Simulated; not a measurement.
# PrH2, PBE: a self-consistent calculation at fixed positions

Program: an electronic-structure code (development build), plane waves with its own PAW datasets. The cell matches entry 1537670 of the Crystallography Open Database, at 1.003 times its volume per atom.

## Input

Lengths are in Å, energies in eV and positions fractional. Keys for the starting density, mixing and convergence are left out.

```yaml
crystal:
  lattice:
    - [0.0, 2.74858, 2.74858]
    - [2.74858, 0.0, 2.74858]
    - [2.74858, 2.74858, 0.0]
  atoms:
    - { symbol: Pr, position: [0.0, 0.0, 0.0] }
    - { symbol: H, position: [0.25, 0.25, 0.25] }
    - { symbol: H, position: [0.75, 0.75, 0.75] }
kpoints:
  mp_grid: { grid: [6, 6, 6], shift: [0.0, 0.0, 0.0] }
magnetization:
  spin_polarized: false
scf:
  occupations: { method: fermi_dirac }
  lower_state_search: "off"
hamiltonian:
  pseudopotentials: { kind: paw }
  xc: pbe
basis:
  ecutwfc: 420
```

## Result

- Free energy: -6967.4803 eV per cell, -2322.4934 eV per atom (its zero depends on the PAW datasets)
- Energy extrapolated to zero smearing: -6967.2538 eV per cell
- Valence electrons: 15
- k-points at the start of the run: 16
- Spin: not polarised

Electrons near each atom are the smooth valence density's integral over a sphere (radii in Å: Pr 1.40, H 0.66). The spheres may overlap, only waves up to 11 Å⁻¹ are summed, and the values aren't ionic charges.

| Atom | Electrons |
|---|---|
| Pr 1 | 10.37 |
| H 2 | 0.67 |
| H 3 | 0.67 |

Long-wave Fourier components of the smooth valence density, as its integral over the cell times exp(-iG·r), in electrons:

| h k l | d, Å | Re | Im |
|---|---|---|---|
| 1 1 1 | 3.174 | 5.98 | 0.00 |
| 0 0 1 | 3.174 | 5.98 | 0.00 |
| 0 1 0 | 3.174 | 5.98 | 0.00 |
| 1 0 0 | 3.174 | 5.98 | 0.00 |
| 0 1 1 | 2.749 | 3.53 | 0.00 |
| 1 0 1 | 2.749 | 3.53 | 0.00 |
| 1 1 0 | 2.749 | 3.53 | 0.00 |
| 1 2 1 | 1.944 | 3.17 | 0.00 |
| 2 1 1 | 1.944 | 3.17 | 0.00 |
| 0 1 -1 | 1.944 | 3.17 | 0.00 |
| 1 0 -1 | 1.944 | 3.17 | 0.00 |
| 1 1 2 | 1.944 | 3.17 | 0.00 |
| 1 -1 0 | 1.944 | 3.17 | 0.00 |
| 1 2 2 | 1.657 | 1.14 | 0.00 |

This state isn't known to be the ground state.
